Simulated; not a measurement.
# RuSr2H6, PBE0: a self-consistent calculation at fixed positions

Program: an electronic-structure code (development build), plane waves with its own PAW datasets. The cell matches entry 1541263 of the Crystallography Open Database, at 0.997 times its volume per atom.

## Input

Lengths are in Å, energies in eV and positions fractional. Keys for the starting density, mixing and convergence are left out.

```yaml
crystal:
  lattice:
    - [0.0, 3.795926, 3.795926]
    - [3.795926, 0.0, 3.795926]
    - [3.795926, 3.795926, 0.0]
  atoms:
    - { symbol: Ru, position: [0.0, 0.0, 0.0] }
    - { symbol: Sr, position: [0.25, 0.25, 0.25] }
    - { symbol: Sr, position: [0.75, 0.75, 0.75] }
    - { symbol: H, position: [0.777, 0.223, 0.223] }
    - { symbol: H, position: [0.223, 0.777, 0.223] }
    - { symbol: H, position: [0.223, 0.777, 0.777] }
    - { symbol: H, position: [0.777, 0.223, 0.777] }
    - { symbol: H, position: [0.223, 0.223, 0.777] }
    - { symbol: H, position: [0.777, 0.777, 0.223] }
kpoints:
  mp_grid: { grid: [3, 3, 3], shift: [0, 0, 0] }
magnetization:
  spin_polarized: false
scf:
  occupations: { method: fermi_dirac }
hamiltonian:
  pseudopotentials: { kind: paw }
  xc: pbe0
basis:
  ecutwfc: 420
```

## Result

The hybrid ran on the mesh above. Its free energy and density were then corrected to a 4×4×4 mesh, by adding the change that a PBE run showed between the two meshes.

- Free energy: -13074.8414 eV per cell, -1452.7602 eV per atom (its zero depends on the PAW datasets)
- Valence electrons: 42
- k-points at the start of the run: 4
- Spin: not polarised

Electrons near each atom are the smooth valence density's integral over a sphere (radii in Å: Ru 1.40, Sr 1.40, H 0.66). The spheres may overlap, only waves up to 11 Å⁻¹ are summed, and the values aren't ionic charges.

| Atom | Electrons |
|---|---|
| Ru 1 | 15.77 |
| Sr 2 | 8.02 |
| Sr 3 | 8.02 |
| H 4 | 0.70 |
| H 5 | 0.70 |
| H 6 | 0.70 |
| H 7 | 0.70 |
| H 8 | 0.70 |
| H 9 | 0.70 |

Long-wave Fourier components of the smooth valence density, as its integral over the cell times exp(-iG·r), in electrons:

| h k l | d, Å | Re | Im |
|---|---|---|---|
| 0 0 1 | 4.383 | 13.5 | 0.00 |
| 0 1 0 | 4.383 | 13.5 | 0.00 |
| 1 0 0 | 4.383 | 13.5 | 0.00 |
| 1 1 1 | 4.383 | 13.5 | 0.00 |
| 0 1 1 | 3.796 | 1.64 | 0.00 |
| 1 0 1 | 3.796 | 1.64 | 0.00 |
| 1 1 0 | 3.796 | 1.64 | 0.00 |
| 0 1 -1 | 2.684 | 15.4 | 0.00 |
| 1 0 -1 | 2.684 | 15.4 | 0.00 |
| 1 1 2 | 2.684 | 15.4 | 0.00 |
| 1 2 1 | 2.684 | 15.4 | 0.00 |
| 1 -1 0 | 2.684 | 15.4 | 0.00 |
| 2 1 1 | 2.684 | 15.4 | 0.00 |
| 0 1 2 | 2.289 | 6.73 | 0.00 |

This state isn't known to be the ground state.
